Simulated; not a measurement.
# NiI2, a composed functional: a self-consistent calculation at fixed positions

Program: an electronic-structure code (development build), plane waves with its own PAW datasets. The cell matches entry 1010056 of the Crystallography Open Database, at 1.042 times its volume per atom.

## Input

Lengths are in Å, energies in eV and positions fractional. Keys for the starting density, mixing and convergence are left out.

```yaml
crystal:
  lattice:
    - [3.949223, 0.0, 0.0]
    - [-1.974612, 3.420129, 0.0]
    - [-1.974612, 1.140043, 6.634422]
  atoms:
    - { symbol: Ni, position: [0.0, 0.0, 0.0] }
    - { symbol: I, position: [0.25, 0.75, 0.75] }
    - { symbol: I, position: [0.75, 0.25, 0.25] }
kpoints:
  mp_grid: { grid: [3, 3, 2], shift: [0, 0, 0] }
magnetization:
  spin_polarized: false
scf:
  occupations: { method: gaussian, width: 0.106 }
hamiltonian:
  pseudopotentials: { kind: paw }
  xc:
    exchange: pbe
    correlation: pbe
    exx: { coeff: 0.256, omega: 0.124 }
basis:
  ecutwfc: 420
```

## Result

The hybrid ran on the mesh above. Its free energy and density were then corrected to a 5×5×3 mesh, by adding the change that a PBE run showed between the two meshes.

- Free energy: -20872.8794 eV per cell, -6957.6265 eV per atom (its zero depends on the PAW datasets)
- Valence electrons: 52
- k-points at the start of the run: 8
- Spin: not polarised

Electrons near each atom are the smooth valence density's integral over a sphere (radii in Å: Ni 1.38, I 1.40). The spheres may overlap, only waves up to 11 Å⁻¹ are summed, and the values aren't ionic charges.

| Atom | Electrons |
|---|---|
| Ni 1 | 17.09 |
| I 2 | 15.07 |
| I 3 | 15.07 |

Long-wave Fourier components of the smooth valence density, as its integral over the cell times exp(-iG·r), in electrons:

| h k l | d, Å | Re | Im |
|---|---|---|---|
| 0 0 1 | 6.634 | 16.8 | 0.00 |
| 1 -1 -1 | 3.371 | 14.2 | 0.00 |
| 0 1 0 | 3.371 | 14.2 | 0.00 |
| 1 0 0 | 3.371 | 14.2 | 0.00 |
| 0 0 2 | 3.317 | -7.78 | 0.00 |
| 1 -1 0 | 3.234 | -7.48 | 0.00 |
| 0 1 1 | 3.234 | -7.47 | 0.00 |
| 1 0 -1 | 3.234 | -7.47 | 0.00 |
| 1 -1 -2 | 2.818 | 32.4 | 0.00 |
| 0 1 -1 | 2.818 | 32.1 | 0.00 |
| 1 0 1 | 2.818 | 32.1 | 0.00 |
| 0 1 2 | 2.594 | 12.5 | 0.00 |
| 1 0 -2 | 2.594 | 12.5 | 0.00 |
| 1 -1 1 | 2.594 | 12.5 | 0.00 |

This state isn't known to be the ground state.
